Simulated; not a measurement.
# C4Pt2Rb4, r2SCAN: a self-consistent calculation at fixed positions

Program: an electronic-structure code (development build), plane waves with its own PAW datasets. The cell is strained, with displaced atoms. It was generated, and needn't be a real material.

## Input

Lengths are in Å, energies in eV and positions fractional. Keys for the starting density, mixing and convergence are left out.

```yaml
crystal:
  lattice:
    - [5.45632, -0.18517, 0.002029]
    - [-2.886548, 4.775763, 5.26085]
    - [2.890497, -4.637426, 5.139768]
  atoms:
    - { symbol: C, position: [0.990154, 0.183889, 0.19814] }
    - { symbol: C, position: [0.003373, 0.685831, 0.686325] }
    - { symbol: C, position: [0.000373, 0.315301, 0.315976] }
    - { symbol: C, position: [0.983198, 0.811186, 0.811852] }
    - { symbol: Pt, position: [0.98431, 0.001961, 0.005103] }
    - { symbol: Pt, position: [0.989441, 0.497309, 0.502557] }
    - { symbol: Rb, position: [0.337387, 0.975636, 0.302017] }
    - { symbol: Rb, position: [0.338028, 0.483933, 0.815652] }
    - { symbol: Rb, position: [0.663839, 0.526704, 0.195508] }
    - { symbol: Rb, position: [0.672317, 0.031599, 0.685732] }
kpoints:
  mp_grid: { grid: [4, 3, 3], shift: [0.0, 0.0, 0.0] }
magnetization:
  spin_polarized: false
scf:
  occupations: { method: fermi_dirac, width: 0.0192 }
  lower_state_search: "off"
hamiltonian:
  pseudopotentials: { kind: paw }
  xc: r2scan
basis:
  ecutwfc: 500
```

## Result

- Free energy: -39193.5798 eV per cell, -3919.3580 eV per atom (its zero depends on the PAW datasets)
- Energy extrapolated to zero smearing: -39193.5798 eV per cell
- Valence electrons: 88
- k-points at the start of the run: 19
- Spin: not polarised

Electrons near each atom are the smooth valence density's integral over a sphere (radii in Å: C 1.06, Pt 1.40, Rb 1.40). The spheres may overlap, only waves up to 11 Å⁻¹ are summed, and the values aren't ionic charges.

| Atom | Electrons |
|---|---|
| C 1 | 4.28 |
| C 2 | 4.27 |
| C 3 | 4.32 |
| C 4 | 4.21 |
| Pt 5 | 17.31 |
| Pt 6 | 17.42 |
| Rb 7 | 7.48 |
| Rb 8 | 7.48 |
| Rb 9 | 7.48 |
| Rb 10 | 7.48 |

Long-wave Fourier components of the smooth valence density, as the integral over the cell of the density times exp(-iG·r), in electrons:

| h k l | d, Å | Re | Im |
|---|---|---|---|
| 0 1 0 | 6.987 | -0.12 | -0.27 |
| 0 0 1 | 6.804 | -0.18 | -0.71 |
| 0 1 1 | 5.199 | 15.1 | -0.35 |
| 1 -1 1 | 4.836 | 30.5 | 1.67 |
| 1 0 1 | 4.829 | -0.81 | 0.02 |
| 1 -1 0 | 4.821 | -0.17 | 1.40 |
| 0 1 -1 | 4.605 | 29.6 | 1.47 |
| 1 0 0 | 4.553 | 29.3 | 3.07 |
| 1 -2 0 | 3.562 | 2.33 | 1.20 |
| 1 0 2 | 3.520 | 36.0 | 0.58 |
| 0 2 0 | 3.494 | 36.1 | -1.03 |
| 1 -2 1 | 3.458 | 0.57 | 0.91 |
| 1 1 1 | 3.451 | 2.33 | 1.92 |
| 1 -1 2 | 3.416 | -0.57 | 1.47 |

This state isn't known to be the ground state.
